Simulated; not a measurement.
# F4Pt3, r2SCAN: a self-consistent calculation at fixed positions

Program: an electronic-structure code (development build), plane waves with its own PAW datasets. The cell is a known structure type with other elements put in, at an estimated volume. It was generated, and needn't be a real material.

## Input

Lengths are in Å, energies in eV and positions fractional. Keys for the starting density, mixing and convergence are left out.

```yaml
crystal:
  lattice:
    - [-3.308004, 3.308004, 3.308004]
    - [3.308004, -3.308004, 3.308004]
    - [3.308004, 3.308004, -3.308004]
  atoms:
    - { symbol: F, position: [0.5, 0.5, 0.5] }
    - { symbol: F, position: [0.0, 0.0, 0.5] }
    - { symbol: F, position: [0.5, 0.0, 0.0] }
    - { symbol: F, position: [0.0, 0.5, 0.0] }
    - { symbol: Pt, position: [0.0, 0.5, 0.5] }
    - { symbol: Pt, position: [0.5, 0.0, 0.5] }
    - { symbol: Pt, position: [0.5, 0.5, 0.0] }
kpoints:
  mp_grid: { grid: [4, 4, 4], shift: [0.5, 0.5, 0.5] }
magnetization:
  spin_polarized: false
scf:
  occupations: { method: fermi_dirac, width: 0.017 }
  lower_state_search: "off"
hamiltonian:
  pseudopotentials: { kind: paw }
  xc: r2scan
basis:
  ecutwfc: 500
```

## Result

- Free energy: -40832.4076 eV per cell, -5833.2011 eV per atom (its zero depends on the PAW datasets)
- Energy extrapolated to zero smearing: -40832.3904 eV per cell
- Valence electrons: 82
- k-points at the start of the run: 6
- Spin: not polarised

Electrons near each atom are the smooth valence density's integral over a sphere (radii in Å: F 0.96, Pt 1.40). The spheres may overlap, only waves up to 11 Å⁻¹ are summed, and the values aren't ionic charges.

| Atom | Electrons |
|---|---|
| F 1 | 6.53 |
| F 2 | 6.53 |
| F 3 | 6.53 |
| F 4 | 6.53 |
| Pt 5 | 16.20 |
| Pt 6 | 16.20 |
| Pt 7 | 16.20 |

Long-wave Fourier components of the smooth valence density, as its integral over the cell times exp(-iG·r), in electrons:

| h k l | d, Å | Re | Im |
|---|---|---|---|
| 0 0 1 | 4.678 | -14.2 | 0.00 |
| 0 1 0 | 4.678 | -14.2 | 0.00 |
| 0 1 -1 | 4.678 | -14.2 | 0.00 |
| 1 0 0 | 4.678 | -14.2 | 0.00 |
| 1 0 -1 | 4.678 | -14.2 | 0.00 |
| 1 -1 0 | 4.678 | -14.2 | 0.00 |
| 1 1 -1 | 3.308 | 12.1 | 0.00 |
| 1 -1 1 | 3.308 | 12.1 | 0.00 |
| 1 -1 -1 | 3.308 | 12.1 | 0.00 |
| 0 2 -1 | 2.701 | -9.72 | 0.00 |
| 1 1 0 | 2.701 | -9.72 | 0.00 |
| 1 1 -2 | 2.701 | -9.72 | 0.00 |
| 2 0 -1 | 2.701 | -9.72 | 0.00 |
| 0 1 1 | 2.701 | -9.72 | 0.00 |

This state isn't known to be the ground state.
